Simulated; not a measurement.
# Ca4Bi4Ag4, a composed functional: a self-consistent calculation at fixed positions

Program: an electronic-structure code (development build), plane waves with its own PAW datasets. The cell is a known structure type with other elements put in, then strained and with its atoms displaced. It was generated, and needn't be a real material.

## Input

Lengths are in Å, energies in eV and positions fractional. Keys for the starting density, mixing and convergence are left out.

```yaml
crystal:
  lattice:
    - [7.766258, -0.070448, 0.036148]
    - [-0.041951, 4.768819, -0.048787]
    - [0.039361, -0.089208, 8.236317]
  atoms:
    - { symbol: Ca, position: [0.07889, 0.172183, 0.643692] }
    - { symbol: Ca, position: [0.504845, 0.700232, 0.161756] }
    - { symbol: Ca, position: [0.477632, 0.177968, 0.829817] }
    - { symbol: Ca, position: [0.938248, 0.789086, 0.300325] }
    - { symbol: Bi, position: [0.271855, 0.234444, 0.362808] }
    - { symbol: Bi, position: [0.242391, 0.699289, 0.917279] }
    - { symbol: Bi, position: [0.743509, 0.198469, 0.065798] }
    - { symbol: Bi, position: [0.748827, 0.761736, 0.628959] }
    - { symbol: Ag, position: [0.180103, 0.32427, 0.073919] }
    - { symbol: Ag, position: [0.341138, 0.711078, 0.586769] }
    - { symbol: Ag, position: [0.711308, 0.275057, 0.441364] }
    - { symbol: Ag, position: [0.853166, 0.68041, 0.982769] }
kpoints:
  mp_grid: { grid: [3, 4, 3], shift: [0.5, 0.5, 0.5] }
magnetization:
  spin_polarized: false
scf:
  occupations: { method: fermi_dirac, width: 0.0998 }
  lower_state_search: "off"
hamiltonian:
  pseudopotentials: { kind: paw }
  xc: { exchange: slater, correlation: lda }
basis:
  ecutwfc: 420
```

## Result

- Free energy: -85269.4501 eV per cell, -7105.7875 eV per atom (its zero depends on the PAW datasets)
- Energy extrapolated to zero smearing: -85269.4395 eV per cell
- Valence electrons: 176
- k-points at the start of the run: 18
- Spin: not polarised

Electrons near each atom are the smooth valence density's integral over a sphere (radii in Å: Ca 1.40, Bi 1.40, Ag 1.40). The spheres may overlap, only waves up to 11 Å⁻¹ are summed, and the values aren't ionic charges.

| Atom | Electrons |
|---|---|
| Ca 1 | 8.52 |
| Ca 2 | 8.54 |
| Ca 3 | 8.56 |
| Ca 4 | 8.51 |
| Bi 5 | 13.10 |
| Bi 6 | 13.31 |
| Bi 7 | 13.16 |
| Bi 8 | 12.98 |
| Ag 9 | 18.49 |
| Ag 10 | 18.05 |
| Ag 11 | 18.05 |
| Ag 12 | 18.26 |

Long-wave Fourier components of the smooth valence density, as the integral over the cell of the density times exp(-iG·r), in electrons:

| h k l | d, Å | Re | Im |
|---|---|---|---|
| 0 0 1 | 8.235 | 8.45 | -3.69 |
| 1 0 0 | 7.765 | 0.84 | -1.28 |
| 1 0 1 | 5.676 | 19.2 | -7.70 |
| 1 0 -1 | 5.624 | 9.25 | 2.99 |
| 0 1 0 | 4.767 | -11.9 | 1.02 |
| 0 1 -1 | 4.164 | 12.4 | 0.67 |
| 0 0 2 | 4.117 | 38.3 | -13.9 |
| 1 -1 0 | 4.095 | 2.72 | 5.93 |
| 0 1 1 | 4.089 | -32.8 | 7.87 |
| 1 1 0 | 4.031 | -4.77 | 7.51 |
| 2 0 0 | 3.882 | -50.5 | 10.8 |
| 1 -1 1 | 3.701 | 0.92 | -8.70 |
| 1 0 2 | 3.651 | 4.28 | 9.20 |
| 1 1 -1 | 3.639 | -26.5 | 8.79 |

This state isn't known to be the ground state.
